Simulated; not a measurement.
# Bi2CuO4, a composed functional: a self-consistent calculation at fixed positions

Program: an electronic-structure code (development build), plane waves with its own PAW datasets. The cell is a known structure type with other elements put in, at an estimated volume. It was generated, and needn't be a real material.

## Input

Lengths are in Å, energies in eV and positions fractional. Keys for the starting density, mixing and convergence are left out.

```yaml
crystal:
  lattice:
    - [0.0, 4.01681213, 0.0]
    - [4.01681213, 0.0, 0.0]
    - [2.00840607, 2.00840607, -6.19163718]
  atoms:
    - { symbol: Bi, position: [0.35124, 0.35124, 0.29752] }
    - { symbol: Bi, position: [0.64876, 0.64876, 0.70248] }
    - { symbol: Cu, position: [0.0, 0.0, 0.0] }
    - { symbol: O, position: [0.5, 0.0, 0.0] }
    - { symbol: O, position: [0.0, 0.5, 0.0] }
    - { symbol: O, position: [0.75, 0.25, 0.5] }
    - { symbol: O, position: [0.25, 0.75, 0.5] }
kpoints:
  mp_grid: { grid: [3, 3, 2], shift: [0, 0, 0] }
magnetization:
  spin_polarized: false
scf:
  occupations: { method: cold, width: 0.032 }
hamiltonian:
  pseudopotentials: { kind: paw }
  xc: { exchange: pbe, correlation: pbe, exx: { coeff: 0.076 } }
basis:
  ecutwfc: 420
```

## Result

The hybrid ran on the mesh above. Its free energy and density were then corrected to a 5×5×3 mesh, by adding the change that a PBE run showed between the two meshes.

- Free energy: -33684.1649 eV per cell, -4812.0236 eV per atom (its zero depends on the PAW datasets)
- Valence electrons: 73
- k-points at the start of the run: 8
- Spin: not polarised

Electrons near each atom are the smooth valence density's integral over a sphere (radii in Å: Bi 1.40, Cu 1.40, O 0.95). The spheres may overlap, only waves up to 11 Å⁻¹ are summed, and the values aren't ionic charges.

| Atom | Electrons |
|---|---|
| Bi 1 | 12.54 |
| Bi 2 | 12.54 |
| Cu 3 | 18.73 |
| O 4 | 5.59 |
| O 5 | 5.59 |
| O 6 | 5.64 |
| O 7 | 5.64 |

Long-wave Fourier components of the smooth valence density, as its integral over the cell times exp(-iG·r), in electrons:

| h k l | d, Å | Re | Im |
|---|---|---|---|
| 0 0 1 | 6.192 | 10.3 | 0.00 |
| 0 1 0 | 3.821 | 4.28 | 0.00 |
| 1 0 0 | 3.821 | 4.28 | 0.00 |
| 0 1 1 | 3.821 | 4.28 | 0.00 |
| 1 0 1 | 3.821 | 4.28 | 0.00 |
| 0 0 2 | 3.096 | 19.7 | 0.00 |
| 0 1 -1 | 2.879 | 28.4 | 0.00 |
| 1 0 -1 | 2.879 | 28.4 | 0.00 |
| 0 1 2 | 2.879 | 28.4 | 0.00 |
| 1 0 2 | 2.879 | 28.4 | 0.00 |
| 1 1 1 | 2.840 | 11.5 | 0.00 |
| 1 -1 0 | 2.840 | 11.5 | 0.00 |
| 1 1 0 | 2.582 | 9.70 | 0.00 |
| 1 1 2 | 2.582 | 9.71 | 0.00 |

This state isn't known to be the ground state.
